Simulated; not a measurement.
# Ta2O6Ag2, r2SCAN: a self-consistent calculation at fixed positions

Program: an electronic-structure code (development build), plane waves with its own PAW datasets. The cell is disordered. It was generated, and needn't be a real material.

## Input

Lengths are in Å, energies in eV and positions fractional. Keys for the starting density, mixing and convergence are left out.

```yaml
crystal:
  lattice:
    - [5.166998, 0.397404, -0.148092]
    - [0.38626, 4.853642, 0.281592]
    - [-0.286258, 0.346951, 5.134713]
  atoms:
    - { symbol: Ta, position: [0.872453, 0.730798, 0.139977] }
    - { symbol: Ta, position: [0.070043, 0.218454, 0.559938] }
    - { symbol: O, position: [0.603312, 0.334549, 0.353125] }
    - { symbol: O, position: [0.569479, 0.467537, 0.942631] }
    - { symbol: O, position: [0.549567, 0.270817, 0.683202] }
    - { symbol: O, position: [0.342816, 0.633523, 0.129885] }
    - { symbol: O, position: [0.102298, 0.72233, 0.70184] }
    - { symbol: O, position: [0.894362, 0.222255, 0.033097] }
    - { symbol: Ag, position: [0.486994, 0.7336, 0.526954] }
    - { symbol: Ag, position: [0.340243, 0.133372, 0.090714] }
kpoints:
  mp_grid: { grid: [4, 4, 4], shift: [0.0, 0.5, 0.5] }
magnetization:
  spin_polarized: false
scf:
  occupations: { method: fermi_dirac }
  lower_state_search: "off"
hamiltonian:
  pseudopotentials: { kind: paw }
  xc: r2scan
basis:
  ecutwfc: 500
```

## Result

- Free energy: -38486.9061 eV per cell, -3848.6906 eV per atom (its zero depends on the PAW datasets)
- Energy extrapolated to zero smearing: -38486.8240 eV per cell
- Valence electrons: 100
- k-points at the start of the run: 32
- Spin: not polarised

Electrons near each atom are the smooth valence density's integral over a sphere (radii in Å: Ta 1.40, O 0.95, Ag 1.40). The spheres may overlap, only waves up to 11 Å⁻¹ are summed, and the values aren't ionic charges.

| Atom | Electrons |
|---|---|
| Ta 1 | 10.57 |
| Ta 2 | 10.56 |
| O 3 | 5.50 |
| O 4 | 5.51 |
| O 5 | 5.49 |
| O 6 | 5.51 |
| O 7 | 5.47 |
| O 8 | 5.51 |
| Ag 9 | 18.17 |
| Ag 10 | 18.16 |

Long-wave Fourier components of the smooth valence density, as its integral over the cell times exp(-iG·r), in electrons:

| h k l | d, Å | Re | Im |
|---|---|---|---|
| 1 0 0 | 5.098 | -17.9 | -9.50 |
| 0 0 1 | 5.092 | 1.68 | -7.40 |
| 0 1 0 | 4.776 | -2.31 | -2.71 |
| 1 1 0 | 3.813 | 2.13 | -12.7 |
| 1 0 -1 | 3.795 | 5.37 | -4.14 |
| 0 1 1 | 3.743 | 2.73 | -14.0 |
| 1 0 1 | 3.437 | 5.12 | 0.41 |
| 0 1 -1 | 3.271 | 4.82 | -8.08 |
| 1 -1 0 | 3.230 | 7.59 | -5.67 |
| 1 1 1 | 3.102 | -7.93 | 20.8 |
| 1 1 -1 | 3.005 | -8.42 | 2.99 |
| 1 -1 -1 | 2.939 | 9.71 | -16.4 |
| 1 -1 1 | 2.556 | -1.71 | -21.4 |
| 2 0 0 | 2.549 | 16.5 | 7.70 |

This state isn't known to be the ground state.
